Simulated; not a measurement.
# Cu4Si2Mg2S8, a composed functional: a self-consistent calculation at fixed positions

Program: an electronic-structure code (development build), plane waves with its own PAW datasets. The cell is strained, with displaced atoms. It was generated, and needn't be a real material.

## Input

Lengths are in Å, energies in eV and positions fractional. Keys for the starting density, mixing and convergence are left out.

```yaml
crystal:
  lattice:
    - [7.662526, 0.036053, -0.115634]
    - [0.030738, 6.638476, 0.063561]
    - [-0.094473, 0.060909, 6.266742]
  atoms:
    - { symbol: Cu, position: [0.25174, 0.177072, 0.483698] }
    - { symbol: Cu, position: [0.259549, 0.832488, 0.9803] }
    - { symbol: Cu, position: [0.739777, 0.181777, 0.501525] }
    - { symbol: Cu, position: [0.75215, 0.817424, 0.001935] }
    - { symbol: Si, position: [0.003698, 0.331561, 0.977516] }
    - { symbol: Si, position: [0.524295, 0.672309, 0.505431] }
    - { symbol: Mg, position: [0.007535, 0.683511, 0.52671] }
    - { symbol: Mg, position: [0.490258, 0.342319, 0.023705] }
    - { symbol: S, position: [0.223015, 0.134821, 0.097362] }
    - { symbol: S, position: [0.295278, 0.819809, 0.633844] }
    - { symbol: S, position: [0.774042, 0.125295, 0.116957] }
    - { symbol: S, position: [0.706052, 0.837372, 0.621233] }
    - { symbol: S, position: [0.00257, 0.310966, 0.662386] }
    - { symbol: S, position: [0.484905, 0.704581, 0.175335] }
    - { symbol: S, position: [0.972875, 0.608962, 0.121845] }
    - { symbol: S, position: [0.483036, 0.328866, 0.654879] }
kpoints:
  mp_grid: { grid: [3, 3, 3], shift: [0.0, 0.0, 0.5] }
magnetization:
  spin_polarized: false
scf:
  occupations: { method: fermi_dirac }
  lower_state_search: "off"
hamiltonian:
  pseudopotentials: { kind: paw }
  xc: { exchange: r2scan, correlation: pbesol }
basis:
  ecutwfc: 500
```

## Result

- Free energy: -38963.1884 eV per cell, -2435.1993 eV per atom (its zero depends on the PAW datasets)
- Energy extrapolated to zero smearing: -38963.1883 eV per cell
- Valence electrons: 152
- k-points at the start of the run: 14
- Spin: not polarised

Electrons near each atom are the smooth valence density's integral over a sphere (radii in Å: Cu 1.40, Si 1.40, Mg 1.40, S 1.32). The spheres may overlap, only waves up to 11 Å⁻¹ are summed, and the values aren't ionic charges.

| Atom | Electrons |
|---|---|
| Cu 1 | 18.46 |
| Cu 2 | 18.82 |
| Cu 3 | 18.42 |
| Cu 4 | 18.70 |
| Si 5 | 3.99 |
| Si 6 | 4.12 |
| Mg 7 | 8.81 |
| Mg 8 | 8.97 |
| S 9 | 5.57 |
| S 10 | 5.59 |
| S 11 | 5.45 |
| S 12 | 5.72 |
| S 13 | 5.66 |
| S 14 | 5.61 |
| S 15 | 5.55 |
| S 16 | 5.44 |

Long-wave Fourier components of the smooth valence density, as its integral over the cell times exp(-iG·r), in electrons:

| h k l | d, Å | Re | Im |
|---|---|---|---|
| 1 0 0 | 7.660 | -3.50 | -0.82 |
| 0 1 0 | 6.637 | 22.2 | 0.58 |
| 0 0 1 | 6.264 | 1.30 | 2.41 |
| 1 1 0 | 5.040 | -3.27 | 4.85 |
| 1 -1 0 | 4.992 | -0.30 | -7.20 |
| 1 0 -1 | 4.923 | -8.88 | -1.34 |
| 1 0 1 | 4.778 | -5.59 | 0.83 |
| 0 1 1 | 4.601 | -1.86 | 39.6 |
| 0 1 -1 | 4.512 | 2.70 | 40.1 |
| 1 -1 -1 | 3.971 | 6.62 | 4.77 |
| 1 1 -1 | 3.937 | 3.92 | -5.22 |
| 1 1 1 | 3.917 | 3.19 | -0.88 |
| 1 -1 1 | 3.840 | 7.67 | -4.43 |
| 2 0 0 | 3.830 | -44.2 | 2.79 |

This state isn't known to be the ground state.
